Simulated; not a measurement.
# Mg6O8, PBE: a self-consistent calculation at fixed positions

Program: an electronic-structure code (development build), plane waves with its own PAW datasets. The cell is a known structure type with other elements put in, then strained and with its atoms displaced. It was generated, and needn't be a real material.

## Input

Lengths are in Å, energies in eV and positions fractional. Keys for the starting density, mixing and convergence are left out.

```yaml
crystal:
  lattice:
    - [0.049352, 6.153558, 0.03112]
    - [5.770574, 0.049352, 0.105282]
    - [2.824627, 3.076231, -4.666507]
  atoms:
    - { symbol: Mg, position: [0.98869, 0.9909, 0.02409] }
    - { symbol: Mg, position: [0.735286, 0.24175, 0.525878] }
    - { symbol: Mg, position: [0.8942, 0.616636, 0.744044] }
    - { symbol: Mg, position: [0.376185, 0.647497, 0.246384] }
    - { symbol: Mg, position: [0.382454, 0.624388, 0.743719] }
    - { symbol: Mg, position: [0.385364, 0.135405, 0.245497] }
    - { symbol: O, position: [0.624, 0.375455, 0.244006] }
    - { symbol: O, position: [0.108942, 0.370593, 0.763666] }
    - { symbol: O, position: [0.132611, 0.372365, 0.25245] }
    - { symbol: O, position: [0.143599, 0.884079, 0.730203] }
    - { symbol: O, position: [0.128605, 0.875814, 0.251474] }
    - { symbol: O, position: [0.622074, 0.37483, 0.749645] }
    - { symbol: O, position: [0.624632, 0.864459, 0.257984] }
    - { symbol: O, position: [0.623023, 0.858686, 0.762651] }
kpoints:
  mp_grid: { grid: [4, 4, 4], shift: [0.0, 0.5, 0.5] }
magnetization:
  spin_polarized: false
scf:
  occupations: { method: fermi_dirac }
  lower_state_search: "off"
hamiltonian:
  pseudopotentials: { kind: paw }
  xc: pbe
basis:
  ecutwfc: 420
```

## Result

- Free energy: -16087.9351 eV per cell, -1149.1382 eV per atom (its zero depends on the PAW datasets)
- Energy extrapolated to zero smearing: -16087.6431 eV per cell
- Valence electrons: 108
- k-points at the start of the run: 32
- Spin: not polarised

Electrons near each atom are the smooth valence density's integral over a sphere (radii in Å: Mg 1.40, O 0.95). The spheres may overlap, only waves up to 11 Å⁻¹ are summed, and the values aren't ionic charges.

| Atom | Electrons |
|---|---|
| Mg 1 | 10.08 |
| Mg 2 | 10.19 |
| Mg 3 | 9.45 |
| Mg 4 | 9.44 |
| Mg 5 | 9.38 |
| Mg 6 | 9.43 |
| O 7 | 5.55 |
| O 8 | 5.60 |
| O 9 | 5.53 |
| O 10 | 5.57 |
| O 11 | 5.62 |
| O 12 | 5.67 |
| O 13 | 5.62 |
| O 14 | 5.59 |

Long-wave Fourier components of the smooth valence density, as its integral over the cell times exp(-iG·r), in electrons:

| h k l | d, Å | Re | Im |
|---|---|---|---|
| 1 0 0 | 5.182 | -4.92 | -3.40 |
| 1 0 1 | 5.135 | -4.16 | 4.03 |
| 0 1 0 | 5.006 | -3.16 | 4.26 |
| 0 1 1 | 4.848 | -1.94 | -6.33 |
| 0 0 1 | 4.732 | -0.19 | 0.09 |
| 1 1 1 | 4.242 | 0.33 | 0.02 |
| 1 -1 0 | 4.174 | -1.54 | -0.28 |
| 1 1 0 | 3.213 | 14.5 | -0.15 |
| 1 -1 1 | 3.161 | 14.3 | -1.61 |
| 1 1 2 | 3.108 | 14.2 | -4.03 |
| 1 -1 -1 | 3.100 | 14.4 | 4.10 |
| 2 0 1 | 3.076 | 14.5 | 1.97 |
| 0 2 1 | 2.884 | 14.2 | 3.19 |
| 1 0 -1 | 2.819 | 17.1 | -15.4 |

This state isn't known to be the ground state.
